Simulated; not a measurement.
# BaHf2NiO5, BLYP: a self-consistent calculation at fixed positions

Program: an electronic-structure code (development build), plane waves with its own PAW datasets. The cell is a known structure type with other elements put in, at an estimated volume. It was generated, and needn't be a real material.

## Input

Lengths are in Å, energies in eV and positions fractional. Keys for the starting density, mixing and convergence are left out.

```yaml
crystal:
  lattice:
    - [0.0, 5.57299264, 0.0]
    - [3.63826223, 0.0, 0.0]
    - [1.81913061, 2.78649632, -5.47674026]
  atoms:
    - { symbol: Ba, position: [0.5, 0.0, 0.0] }
    - { symbol: Hf, position: [0.2027, 0.2027, 0.5946] }
    - { symbol: Hf, position: [0.7973, 0.7973, 0.4054] }
    - { symbol: Ni, position: [0.0, 0.5, 0.0] }
    - { symbol: O, position: [0.3895, 0.6487, 0.7026] }
    - { symbol: O, position: [0.9079, 0.6487, 0.7026] }
    - { symbol: O, position: [0.6105, 0.3513, 0.2974] }
    - { symbol: O, position: [0.0921, 0.3513, 0.2974] }
    - { symbol: O, position: [0.0, 0.0, 0.0] }
kpoints:
  mp_grid: { grid: [4, 5, 4], shift: [0.0, 0.0, 0.0] }
magnetization:
  spin_polarized: false
scf:
  occupations: { method: fermi_dirac }
  lower_state_search: "off"
hamiltonian:
  pseudopotentials: { kind: paw }
  xc: blyp
basis:
  ecutwfc: 420
```

## Result

- Free energy: -46162.3094 eV per cell, -5129.1455 eV per atom (its zero depends on the PAW datasets)
- Energy extrapolated to zero smearing: -46162.2324 eV per cell
- Valence electrons: 110
- k-points at the start of the run: 27
- Spin: not polarised

Electrons near each atom are the smooth valence density's integral over a sphere (radii in Å: Ba 1.40, Hf 1.40, Ni 1.38, O 0.95). The spheres may overlap, only waves up to 11 Å⁻¹ are summed, and the values aren't ionic charges.

| Atom | Electrons |
|---|---|
| Ba 1 | 7.48 |
| Hf 2 | 24.02 |
| Hf 3 | 24.02 |
| Ni 4 | 18.67 |
| O 5 | 5.73 |
| O 6 | 5.73 |
| O 7 | 5.73 |
| O 8 | 5.73 |
| O 9 | 5.90 |

Long-wave Fourier components of the smooth valence density, as its integral over the cell times exp(-iG·r), in electrons:

| h k l | d, Å | Re | Im |
|---|---|---|---|
| 0 0 1 | 5.477 | -14.8 | 0.00 |
| 1 0 0 | 4.967 | 28.6 | 0.00 |
| 1 0 1 | 4.967 | 28.6 | 0.00 |
| 0 1 1 | 3.453 | -5.86 | 0.00 |
| 0 1 0 | 3.453 | -5.86 | 0.00 |
| 1 0 2 | 3.054 | -13.5 | 0.00 |
| 1 0 -1 | 3.054 | -13.5 | 0.00 |
| 1 1 1 | 3.046 | 21.3 | 0.00 |
| 1 -1 0 | 3.046 | 21.3 | 0.00 |
| 2 0 1 | 2.787 | 36.3 | 0.00 |
| 0 0 2 | 2.738 | 18.3 | 0.00 |
| 1 1 2 | 2.662 | -37.5 | 0.00 |
| 1 -1 -1 | 2.662 | -37.5 | 0.00 |
| 1 1 0 | 2.662 | -37.5 | 0.00 |

This state isn't known to be the ground state.
